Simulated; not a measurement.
# As3Ag3Ca3, r2SCAN: a self-consistent calculation at fixed positions

Program: an electronic-structure code (development build), plane waves with its own PAW datasets. The cell is a known structure type with other elements put in, then strained and with its atoms displaced. It was generated, and needn't be a real material.

## Input

Lengths are in Å, energies in eV and positions fractional. Keys for the starting density, mixing and convergence are left out.

```yaml
crystal:
  lattice:
    - [7.065388, -0.10562, 0.072107]
    - [-3.624164, 6.224329, 0.058269]
    - [0.042722, 0.064529, 4.057849]
  atoms:
    - { symbol: As, position: [0.333803, 0.665667, 0.995201] }
    - { symbol: As, position: [0.679454, 0.336538, 0.991844] }
    - { symbol: Ag, position: [0.248023, 0.989022, 0.993164] }
    - { symbol: Ag, position: [0.744364, 0.73583, 0.99717] }
    - { symbol: Ag, position: [0.012578, 0.26576, 0.98448] }
    - { symbol: Ca, position: [0.58706, 0.9991, 0.479323] }
    - { symbol: Ca, position: [0.409806, 0.414101, 0.491827] }
    - { symbol: Ca, position: [0.991946, 0.580671, 0.496616] }
    - { symbol: As, position: [0.004983, 0.999572, 0.496904] }
kpoints:
  mp_grid: { grid: [3, 3, 5], shift: [0.0, 0.5, 0.0] }
magnetization:
  spin_polarized: false
scf:
  occupations: { method: fermi_dirac }
  lower_state_search: "off"
hamiltonian:
  pseudopotentials: { kind: paw }
  xc: r2scan
basis:
  ecutwfc: 500
```

## Result

- Free energy: -42878.1442 eV per cell, -4764.2382 eV per atom (its zero depends on the PAW datasets)
- Energy extrapolated to zero smearing: -42878.1403 eV per cell
- Valence electrons: 132
- k-points at the start of the run: 23
- Spin: not polarised

Electrons near each atom are the smooth valence density's integral over a sphere (radii in Å: As 1.40, Ag 1.40, Ca 1.40). The spheres may overlap, only waves up to 11 Å⁻¹ are summed, and the values aren't ionic charges.

| Atom | Electrons |
|---|---|
| As 1 | 14.32 |
| As 2 | 14.31 |
| Ag 3 | 18.17 |
| Ag 4 | 18.19 |
| Ag 5 | 18.20 |
| Ca 6 | 8.52 |
| Ca 7 | 8.53 |
| Ca 8 | 8.57 |
| As 9 | 14.25 |

Long-wave Fourier components of the smooth valence density, as the integral over the cell of the density times exp(-iG·r), in electrons:

| h k l | d, Å | Re | Im |
|---|---|---|---|
| 1 -1 0 | 6.210 | 9.26 | -0.68 |
| 0 1 0 | 6.167 | 7.34 | 1.14 |
| 1 0 0 | 6.050 | 11.6 | -0.97 |
| 0 0 1 | 4.056 | 36.1 | 1.70 |
| 1 -2 0 | 3.601 | 8.14 | -18.6 |
| 2 -1 0 | 3.531 | 12.9 | 13.3 |
| 1 1 0 | 3.507 | 9.92 | -19.1 |
| 0 1 1 | 3.439 | -5.33 | 0.56 |
| 1 0 1 | 3.423 | -3.10 | 1.05 |
| 1 -1 1 | 3.400 | -5.61 | -0.15 |
| 1 -1 -1 | 3.391 | -5.19 | -0.10 |
| 0 1 -1 | 3.340 | -7.54 | 1.85 |
| 1 0 -1 | 3.317 | -3.99 | -2.01 |
| 2 -2 0 | 3.105 | -1.22 | -0.10 |

This state isn't known to be the ground state.
